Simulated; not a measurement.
# K2OsCl5, r2SCAN: a self-consistent calculation at fixed positions

Program: an electronic-structure code (development build), plane waves with its own PAW datasets. The cell is a crystal's, with a point defect. It was generated, and needn't be a real material.

## Input

Lengths are in Å, energies in eV and positions fractional. Keys for the starting density, mixing and convergence are left out.

```yaml
crystal:
  lattice:
    - [-0.06314, 4.930833, 4.937912]
    - [4.946314, -0.054082, 4.928854]
    - [4.91164, 4.887101, -0.019408]
  atoms:
    - { symbol: K, position: [0.237182, 0.260171, 0.250578] }
    - { symbol: K, position: [0.750878, 0.749668, 0.757168] }
    - { symbol: Os, position: [0.999596, 0.9996, 0.002179] }
    - { symbol: Cl, position: [0.767278, 0.234418, 0.24434] }
    - { symbol: Cl, position: [0.245474, 0.766186, 0.753403] }
    - { symbol: Cl, position: [0.755752, 0.240011, 0.756602] }
    - { symbol: Cl, position: [0.234557, 0.249977, 0.761316] }
    - { symbol: Cl, position: [0.7522, 0.75899, 0.237354] }
kpoints:
  mp_grid: { grid: [3, 3, 3], shift: [0.5, 0.5, 0.5] }
magnetization:
  spin_polarized: false
scf:
  occupations: { method: methfessel_paxton, width: 0.1101 }
  lower_state_search: "off"
hamiltonian:
  pseudopotentials: { kind: paw }
  xc: r2scan
basis:
  ecutwfc: 500
```

## Result

- Free energy: -19909.7043 eV per cell, -2488.7130 eV per atom (its zero depends on the PAW datasets)
- Energy extrapolated to zero smearing: -19909.7036 eV per cell
- Valence electrons: 69
- k-points at the start of the run: 14
- Spin: not polarised

Electrons near each atom are the smooth valence density's integral over a sphere (radii in Å: K 1.40, Os 1.40, Cl 1.28). The spheres may overlap, only waves up to 11 Å⁻¹ are summed, and the values aren't ionic charges.

| Atom | Electrons |
|---|---|
| K 1 | 7.78 |
| K 2 | 7.78 |
| Os 3 | 14.65 |
| Cl 4 | 6.25 |
| Cl 5 | 6.24 |
| Cl 6 | 6.19 |
| Cl 7 | 6.23 |
| Cl 8 | 6.23 |

Long-wave Fourier components of the smooth valence density, as its integral over the cell times exp(-iG·r), in electrons:

| h k l | d, Å | Re | Im |
|---|---|---|---|
| 1 0 0 | 5.756 | 15.7 | 6.05 |
| 0 1 0 | 5.742 | 14.8 | -5.94 |
| 0 0 1 | 5.689 | 15.1 | 5.79 |
| 1 1 1 | 5.659 | 13.7 | 5.84 |
| 0 1 1 | 4.960 | 4.37 | 0.42 |
| 1 1 0 | 4.943 | 4.25 | -0.49 |
| 1 0 1 | 4.935 | 15.5 | 0.29 |
| 1 -1 0 | 3.534 | 17.6 | 2.22 |
| 1 0 -1 | 3.511 | 8.91 | 0.99 |
| 0 1 -1 | 3.496 | 17.5 | -0.24 |
| 1 2 1 | 3.491 | 8.88 | -0.02 |
| 2 1 1 | 3.489 | 17.4 | -0.66 |
| 1 1 2 | 3.464 | 17.3 | 0.05 |
| 1 -1 -1 | 3.009 | 8.01 | 3.69 |

This state isn't known to be the ground state.
